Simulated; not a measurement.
# W2Li2O8Ni, a composed functional: a self-consistent calculation at fixed positions

Program: an electronic-structure code (development build), plane waves with its own PAW datasets. The cell is disordered. It was generated, and needn't be a real material.

## Input

Lengths are in Å, energies in eV and positions fractional. Keys for the starting density, mixing and convergence are left out.

```yaml
crystal:
  lattice:
    - [5.369343, 1.088638, -0.369586]
    - [0.689994, 4.891426, -0.389975]
    - [-0.068797, -0.076739, 5.36552]
  atoms:
    - { symbol: W, position: [0.485913, 0.956537, 0.138898] }
    - { symbol: W, position: [0.908757, 0.478018, 0.601649] }
    - { symbol: Li, position: [0.979371, 0.85592, 0.985523] }
    - { symbol: Li, position: [0.450879, 0.264969, 0.660413] }
    - { symbol: O, position: [0.812425, 0.199755, 0.254172] }
    - { symbol: O, position: [0.282926, 0.425926, 0.00857] }
    - { symbol: O, position: [0.501593, 0.828366, 0.562266] }
    - { symbol: O, position: [0.735325, 0.29021, 0.948203] }
    - { symbol: O, position: [0.181456, 0.002104, 0.624681] }
    - { symbol: O, position: [0.853153, 0.03155, 0.631697] }
    - { symbol: O, position: [0.066722, 0.240418, 0.971677] }
    - { symbol: O, position: [0.355422, 0.707211, 0.785739] }
    - { symbol: Ni, position: [0.246848, 0.645905, 0.362512] }
kpoints:
  mp_grid: { grid: [4, 4, 4], shift: [0.0, 0.5, 0.5] }
magnetization:
  spin_polarized: false
scf:
  occupations: { method: fermi_dirac }
  lower_state_search: "off"
hamiltonian:
  pseudopotentials: { kind: paw }
  xc:
    exchange: { pbe: { weight: 1.0, kappa: 1.015, mu: 0.1282 } }
    correlation: pbe
basis:
  ecutwfc: 420
```

## Result

- Free energy: -31163.4962 eV per cell, -2397.1920 eV per atom (its zero depends on the PAW datasets)
- Energy extrapolated to zero smearing: -31163.3410 eV per cell
- Valence electrons: 100
- k-points at the start of the run: 32
- Spin: not polarised

Electrons near each atom are the smooth valence density's integral over a sphere (radii in Å: W 1.40, Li 1.40, O 0.95, Ni 1.38). The spheres may overlap, only waves up to 11 Å⁻¹ are summed, and the values aren't ionic charges.

| Atom | Electrons |
|---|---|
| W 1 | 11.84 |
| W 2 | 11.90 |
| Li 3 | 3.36 |
| Li 4 | 3.36 |
| O 5 | 5.40 |
| O 6 | 5.46 |
| O 7 | 5.54 |
| O 8 | 5.41 |
| O 9 | 5.50 |
| O 10 | 5.44 |
| O 11 | 5.48 |
| O 12 | 5.49 |
| Ni 13 | 17.58 |

Long-wave Fourier components of the smooth valence density, as its integral over the cell times exp(-iG·r), in electrons:

| h k l | d, Å | Re | Im |
|---|---|---|---|
| 0 0 1 | 5.335 | -6.75 | 0.07 |
| 1 0 0 | 5.162 | 0.94 | -13.5 |
| 0 1 0 | 4.653 | -1.34 | 4.35 |
| 1 1 0 | 4.223 | 11.4 | -4.61 |
| 1 0 -1 | 3.814 | 1.80 | -3.92 |
| 0 1 -1 | 3.637 | 0.13 | -15.6 |
| 1 0 1 | 3.613 | -12.4 | 10.0 |
| 1 1 -1 | 3.502 | -16.0 | 3.78 |
| 0 1 1 | 3.389 | 9.90 | -14.8 |
| 1 1 1 | 3.148 | 5.35 | -2.01 |
| 1 -1 0 | 2.997 | -25.8 | 19.3 |
| 0 0 2 | 2.667 | 5.43 | -5.96 |
| 2 1 0 | 2.663 | 12.3 | -5.63 |
| 1 -1 1 | 2.629 | 15.2 | 11.5 |

This state isn't known to be the ground state.
